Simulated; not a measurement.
# Si2S4, a composed functional: a self-consistent calculation at fixed positions

Program: an electronic-structure code (development build), plane waves with its own PAW datasets. The cell matches entry 1010409 of the Crystallography Open Database, at 0.998 times its volume per atom.

## Input

Lengths are in Å, energies in eV and positions fractional. Keys for the starting density, mixing and convergence are left out.

```yaml
crystal:
  lattice:
    - [0.0, 0.0, 5.536889]
    - [4.782313, -2.823413, 2.768444]
    - [4.782313, 2.823413, -2.768444]
  atoms:
    - { symbol: Si, position: [0.25, 0.0, 0.0] }
    - { symbol: Si, position: [0.75, 0.0, 0.0] }
    - { symbol: S, position: [0.217, 0.9, 0.334] }
    - { symbol: S, position: [0.783, 0.1, 0.666] }
    - { symbol: S, position: [0.283, 0.334, 0.9] }
    - { symbol: S, position: [0.717, 0.666, 0.1] }
kpoints:
  mp_grid: { grid: [5, 4, 4], shift: [0.5, 0.0, 0.0] }
magnetization:
  spin_polarized: false
scf:
  occupations: { method: fermi_dirac, width: 0.0118 }
  lower_state_search: "off"
hamiltonian:
  pseudopotentials: { kind: paw }
  xc:
    exchange: { pbe: { weight: 1.0, kappa: 0.492, mu: 0.2179 } }
    correlation: { pbe: { weight: 1.0, beta: 0.0641 } }
basis:
  ecutwfc: 420
```

## Result

- Free energy: -4861.8947 eV per cell, -810.3158 eV per atom (its zero depends on the PAW datasets)
- Energy extrapolated to zero smearing: -4861.8947 eV per cell
- Valence electrons: 32
- k-points at the start of the run: 27
- Spin: not polarised

Electrons near each atom are the smooth valence density's integral over a sphere (radii in Å: Si 1.40, S 1.32). The spheres may overlap, only waves up to 11 Å⁻¹ are summed, and the values aren't ionic charges.

| Atom | Electrons |
|---|---|
| Si 1 | 4.01 |
| Si 2 | 4.01 |
| S 3 | 5.43 |
| S 4 | 5.43 |
| S 5 | 5.43 |
| S 6 | 5.43 |

Long-wave Fourier components of the smooth valence density, as its integral over the cell times exp(-iG·r), in electrons:

| h k l | d, Å | Re | Im |
|---|---|---|---|
| 0 0 1 | 4.863 | 7.30 | 0.00 |
| 0 1 0 | 4.863 | 7.30 | 0.00 |
| 0 1 1 | 4.782 | 6.41 | 0.00 |
| 1 0 -2 | 3.047 | -10.4 | 0.00 |
| 1 1 1 | 3.047 | -10.4 | 0.00 |
| 1 2 0 | 3.047 | 10.4 | 0.00 |
| 1 -1 -1 | 3.047 | 10.4 | 0.00 |
| 0 1 -1 | 2.823 | -6.53 | 0.00 |
| 0 1 2 | 2.776 | 0.29 | 0.00 |
| 0 2 1 | 2.776 | 0.29 | 0.00 |
| 2 1 -1 | 2.768 | 7.87 | 0.00 |
| 1 0 1 | 2.433 | -2.08 | 0.00 |
| 1 1 -2 | 2.433 | -2.08 | 0.00 |
| 1 2 -1 | 2.433 | 2.08 | 0.00 |

This state isn't known to be the ground state.
